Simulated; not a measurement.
# S8Pd2P2Na2, r2SCAN: a self-consistent calculation at fixed positions

Program: an electronic-structure code (development build), plane waves with its own PAW datasets. The cell is strained, with displaced atoms. It was generated, and needn't be a real material.

## Input

Lengths are in Å, energies in eV and positions fractional. Keys for the starting density, mixing and convergence are left out.

```yaml
crystal:
  lattice:
    - [0.046539, 7.340821, 0.03602]
    - [7.369601, 0.046539, -0.026154]
    - [3.729958, 3.663536, -6.332542]
  atoms:
    - { symbol: S, position: [0.265355, 0.49744, 0.725501] }
    - { symbol: S, position: [0.494285, 0.998768, 0.713724] }
    - { symbol: S, position: [0.974182, 0.774418, 0.732298] }
    - { symbol: S, position: [0.785513, 0.289299, 0.716058] }
    - { symbol: S, position: [0.186205, 0.683274, 0.288134] }
    - { symbol: S, position: [0.029819, 0.233636, 0.237782] }
    - { symbol: S, position: [0.51408, 0.982877, 0.29667] }
    - { symbol: S, position: [0.672859, 0.509689, 0.309273] }
    - { symbol: Pd, position: [0.999957, 0.523711, 0.991102] }
    - { symbol: Pd, position: [0.499268, 0.02303, 0.970547] }
    - { symbol: P, position: [0.250455, 0.748684, 0.511861] }
    - { symbol: P, position: [0.72704, 0.257283, 0.525025] }
    - { symbol: Na, position: [0.270876, 0.267067, 0.496608] }
    - { symbol: Na, position: [0.751439, 0.726181, 0.509646] }
kpoints:
  mp_grid: { grid: [3, 3, 3], shift: [0.0, 0.0, 0.0] }
magnetization:
  spin_polarized: false
scf:
  occupations: { method: cold, width: 0.0625 }
  lower_state_search: "off"
hamiltonian:
  pseudopotentials: { kind: paw }
  xc: r2scan
basis:
  ecutwfc: 500
```

## Result

- Free energy: -25720.1736 eV per cell, -1837.1553 eV per atom (its zero depends on the PAW datasets)
- Energy extrapolated to zero smearing: -25720.1736 eV per cell
- Valence electrons: 112
- k-points at the start of the run: 14
- Spin: not polarised

Electrons near each atom are the smooth valence density's integral over a sphere (radii in Å: S 1.32, Pd 1.40, P 1.39, Na 1.40). The spheres may overlap, only waves up to 11 Å⁻¹ are summed, and the values aren't ionic charges.

| Atom | Electrons |
|---|---|
| S 1 | 5.68 |
| S 2 | 5.63 |
| S 3 | 5.57 |
| S 4 | 5.70 |
| S 5 | 5.19 |
| S 6 | 5.25 |
| S 7 | 5.43 |
| S 8 | 5.40 |
| Pd 9 | 17.61 |
| Pd 10 | 17.40 |
| P 11 | 5.47 |
| P 12 | 5.52 |
| Na 13 | 8.18 |
| Na 14 | 8.17 |

Long-wave Fourier components of the smooth valence density, as the integral over the cell of the density times exp(-iG·r), in electrons:

| h k l | d, Å | Re | Im |
|---|---|---|---|
| 0 1 1 | 6.390 | 2.80 | 1.70 |
| 1 0 0 | 6.379 | -1.33 | -0.22 |
| 0 1 0 | 6.351 | -4.30 | 0.54 |
| 0 0 1 | 6.337 | 0.55 | 5.22 |
| 1 0 1 | 6.325 | 2.09 | -2.47 |
| 1 1 1 | 5.234 | -34.1 | -0.45 |
| 1 -1 0 | 5.168 | -33.9 | -5.17 |
| 1 1 0 | 4.039 | -36.7 | 6.28 |
| 1 1 2 | 4.032 | -35.0 | -3.77 |
| 1 -1 -1 | 4.028 | -36.0 | 3.97 |
| 1 -1 1 | 3.982 | -31.6 | -6.32 |
| 0 2 1 | 3.684 | 36.9 | -5.10 |
| 1 0 -1 | 3.677 | 5.00 | 0.39 |
| 0 1 2 | 3.676 | -3.51 | 2.13 |

This state isn't known to be the ground state.
